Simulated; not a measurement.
# DyOH5, r2SCAN: a self-consistent calculation at fixed positions

Program: an electronic-structure code (development build), plane waves with its own PAW datasets. The system is an isolated atom, molecule or cluster in a periodic box.

## Input

Lengths are in Å, energies in eV and positions fractional. Keys for the starting density, mixing and convergence are left out.

```yaml
crystal:
  lattice:
    - [10.311586, 0.0, 0.0]
    - [0.0, 10.872251, 0.0]
    - [0.0, 0.0, 11.056179]
  atoms:
    - { symbol: Dy, position: [0.499624907, 0.509896409, 0.515190032], spin: 5 }
    - { symbol: O, position: [0.616644167, 0.540570272, 0.323809278] }
    - { symbol: H, position: [0.652808672, 0.616840746, 0.609373836] }
    - { symbol: H, position: [0.395273744, 0.495235514, 0.676190722] }
    - { symbol: H, position: [0.347191328, 0.396257616, 0.419533549] }
    - { symbol: H, position: [0.605719925, 0.329287222, 0.5527258] }
    - { symbol: H, position: [0.40351298, 0.670712778, 0.469546434] }
kpoints:
  mp_grid: { grid: [1, 1, 1], shift: [0.0, 0.0, 0.0] }
magnetization:
  spin_polarized: true
scf:
  occupations: { method: fermi_dirac }
hamiltonian:
  pseudopotentials: { kind: paw }
  xc: r2scan
basis:
  ecutwfc: 500
```

## Result

- Free energy: -11256.0087 eV per cell, -1608.0012 eV per atom (its zero depends on the PAW datasets)
- Energy extrapolated to zero smearing: -11255.9886 eV per cell
- Valence electrons: 31
- k-points at the start of the run: 1
- Spin: collinear
- Total spin moment of the cell: about 5.0 μB

Electrons near each atom are the smooth valence density's integral over a sphere (radii in Å: Dy 1.40, O 0.95, H 0.66). The spheres may overlap, only waves up to 11 Å⁻¹ are summed, and the values aren't ionic charges. The spin moments are the program's own, from other spheres that don't overlap.

| Atom | Electrons | Spin moment, μB |
|---|---|---|
| Dy 1 | 17.65 | 4.89 |
| O 2 | 5.24 | 1.23 |
| H 3 | 0.54 | -0.38 |
| H 4 | 0.57 | 0.38 |
| H 5 | 0.53 | -0.42 |
| H 6 | 0.51 | -0.49 |
| H 7 | 0.58 | -0.23 |

Long-wave Fourier components of the smooth valence density, as its integral over the cell times exp(-iG·r), in electrons:

| h k l | d, Å | Re | Im |
|---|---|---|---|
| 0 0 1 | 11.056 | -25.4 | -2.46 |
| 0 1 0 | 10.872 | -28.0 | 2.81 |
| 1 0 0 | 10.312 | -26.6 | 3.39 |
| 0 1 1 | 7.752 | 23.9 | 0.52 |
| 0 1 -1 | 7.752 | 21.9 | -4.21 |
| 1 0 1 | 7.541 | 25.3 | 0.01 |
| 1 0 -1 | 7.541 | 19.6 | -2.67 |
| 1 1 0 | 7.482 | 23.3 | -5.46 |
| 1 -1 0 | 7.482 | 25.3 | -0.80 |
| 1 1 1 | 6.196 | -24.2 | 2.40 |
| 1 1 -1 | 6.196 | -16.4 | 3.35 |
| 1 -1 1 | 6.196 | -23.1 | -2.45 |
| 1 -1 -1 | 6.196 | -18.6 | 1.67 |
| 0 0 2 | 5.528 | 14.6 | 0.23 |

This state isn't known to be the ground state.
